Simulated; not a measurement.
# S4B4Pb2N4H, PBE: a self-consistent calculation at fixed positions

Program: an electronic-structure code (development build), plane waves with its own PAW datasets. The cell is a crystal's, with a point defect. It was generated, and needn't be a real material.

## Input

Lengths are in Å, energies in eV and positions fractional. Keys for the starting density, mixing and convergence are left out.

```yaml
crystal:
  lattice:
    - [4.604278, 3.309089, -0.096443]
    - [4.712015, -3.468142, -0.070833]
    - [0.471878, 0.026652, -8.36372]
  atoms:
    - { symbol: S, position: [0.233374, 0.354133, 0.836065] }
    - { symbol: S, position: [0.640786, 0.765809, 0.677728] }
    - { symbol: S, position: [0.770162, 0.649159, 0.169164] }
    - { symbol: S, position: [0.360073, 0.239035, 0.327932] }
    - { symbol: B, position: [0.511457, 0.260259, 0.888993] }
    - { symbol: B, position: [0.754751, 0.490744, 0.602474] }
    - { symbol: B, position: [0.495017, 0.749668, 0.104249] }
    - { symbol: B, position: [0.253354, 0.512389, 0.402103] }
    - { symbol: Pb, position: [0.111211, 0.882789, 0.749379] }
    - { symbol: Pb, position: [0.88327, 0.113522, 0.247917] }
    - { symbol: "N", position: [0.719228, 0.170927, 0.942935] }
    - { symbol: "N", position: [0.833707, 0.293349, 0.549384] }
    - { symbol: "N", position: [0.278513, 0.824633, 0.053558] }
    - { symbol: "N", position: [0.182793, 0.714152, 0.454728] }
    - { symbol: H, position: [0.726986, 0.836059, 0.939591] }
kpoints:
  mp_grid: { grid: [4, 3, 2], shift: [0.0, 0.5, 0.0] }
magnetization:
  spin_polarized: false
scf:
  occupations: { method: fermi_dirac }
  lower_state_search: "off"
hamiltonian:
  pseudopotentials: { kind: paw }
  xc: pbe
basis:
  ecutwfc: 420
```

## Result

- Free energy: -29589.4425 eV per cell, -1972.6295 eV per atom (its zero depends on the PAW datasets)
- Energy extrapolated to zero smearing: -29589.2468 eV per cell
- Valence electrons: 85
- k-points at the start of the run: 14
- Spin: not polarised

Electrons near each atom are the smooth valence density's integral over a sphere (radii in Å: S 1.32, B 1.15, Pb 1.40, N 1.02, H 0.66). The spheres may overlap, only waves up to 11 Å⁻¹ are summed, and the values aren't ionic charges.

| Atom | Electrons |
|---|---|
| S 1 | 5.60 |
| S 2 | 5.48 |
| S 3 | 5.56 |
| S 4 | 5.49 |
| B 5 | 4.41 |
| B 6 | 4.38 |
| B 7 | 4.29 |
| B 8 | 4.31 |
| Pb 9 | 11.73 |
| Pb 10 | 11.72 |
| N 11 | 5.02 |
| N 12 | 5.07 |
| N 13 | 4.97 |
| N 14 | 5.04 |
| H 15 | 0.42 |

Long-wave Fourier components of the smooth valence density, as its integral over the cell times exp(-iG·r), in electrons:

| h k l | d, Å | Re | Im |
|---|---|---|---|
| 0 0 1 | 8.354 | 1.11 | 0.72 |
| 0 1 0 | 5.562 | 9.53 | 1.04 |
| 1 0 0 | 5.388 | 9.66 | 0.85 |
| 0 1 1 | 4.712 | -1.02 | 0.51 |
| 1 1 0 | 4.644 | 19.6 | 0.81 |
| 1 0 1 | 4.635 | 1.24 | 1.21 |
| 0 1 -1 | 4.552 | 14.1 | 0.65 |
| 1 0 -1 | 4.428 | -12.2 | 0.74 |
| 1 1 1 | 4.194 | -0.76 | 0.50 |
| 0 0 2 | 4.177 | -11.6 | 0.38 |
| 1 1 -1 | 3.937 | -0.72 | 0.91 |
| 0 1 2 | 3.402 | 1.58 | 0.32 |
| 1 -1 0 | 3.387 | -3.11 | 0.72 |
| 1 0 2 | 3.384 | 1.45 | -1.36 |

This state isn't known to be the ground state.
